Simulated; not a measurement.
# EuP2Mn2, r2SCAN: a self-consistent calculation at fixed positions

Program: an electronic-structure code (development build), plane waves with its own PAW datasets. The cell is strained, with displaced atoms. It was generated, and needn't be a real material.

## Input

Lengths are in Å, energies in eV and positions fractional. Keys for the starting density, mixing and convergence are left out.

```yaml
crystal:
  lattice:
    - [2.088277, 3.637732, 0.000784]
    - [-2.104057, 3.646843, 0.005412]
    - [-0.007858, 0.006074, 7.122417]
  atoms:
    - { symbol: Eu, position: [0.033395, 0.984817, 0.010582] }
    - { symbol: P, position: [0.396462, 0.297192, 0.270582] }
    - { symbol: P, position: [0.654304, 0.716717, 0.749598] }
    - { symbol: Mn, position: [0.351264, 0.247173, 0.636556] }
    - { symbol: Mn, position: [0.702034, 0.718103, 0.330574] }
kpoints:
  mp_grid: { grid: [5, 5, 3], shift: [0.0, 0.0, 0.0] }
magnetization:
  spin_polarized: true
scf:
  occupations: { method: fermi_dirac }
hamiltonian:
  pseudopotentials: { kind: paw }
  xc: r2scan
basis:
  ecutwfc: 500
```

## Result

- Free energy: -18109.8387 eV per cell, -3621.9677 eV per atom (its zero depends on the PAW datasets)
- Energy extrapolated to zero smearing: -18109.8003 eV per cell
- Valence electrons: 57
- k-points at the start of the run: 38
- Spin: collinear
- Total spin moment of the cell: about 7.0 μB

Electrons near each atom are the smooth valence density's integral over a sphere (radii in Å: Eu 1.40, P 1.39, Mn 1.40). The spheres may overlap, only waves up to 11 Å⁻¹ are summed, and the values aren't ionic charges. The spin moments are the program's own, from other spheres that don't overlap.

| Atom | Electrons | Spin moment, μB |
|---|---|---|
| Eu 1 | 14.81 | 6.71 |
| P 2 | 4.82 | -0.02 |
| P 3 | 4.77 | -0.04 |
| Mn 4 | 14.23 | 3.67 |
| Mn 5 | 14.24 | -3.69 |

Long-wave Fourier components of the smooth valence density, as its integral over the cell times exp(-iG·r), in electrons:

| h k l | d, Å | Re | Im |
|---|---|---|---|
| 0 0 1 | 7.122 | -1.35 | -2.60 |
| 1 1 0 | 3.642 | -10.9 | 0.40 |
| 0 1 0 | 3.640 | 8.01 | 0.97 |
| 1 0 0 | 3.627 | -2.74 | -0.02 |
| 0 0 2 | 3.561 | -1.63 | -2.47 |
| 0 1 1 | 3.245 | 24.5 | 4.71 |
| 1 1 1 | 3.245 | 14.9 | -2.83 |
| 1 1 -1 | 3.241 | 26.5 | -3.23 |
| 0 1 -1 | 3.238 | -2.05 | 1.64 |
| 1 0 -1 | 3.233 | 3.68 | 0.96 |
| 1 0 1 | 3.231 | 28.4 | -3.54 |
| 0 1 2 | 2.549 | -6.81 | -5.68 |
| 1 1 2 | 2.549 | 23.5 | -0.19 |
| 1 1 -2 | 2.544 | 6.12 | 1.03 |

This state isn't known to be the ground state.
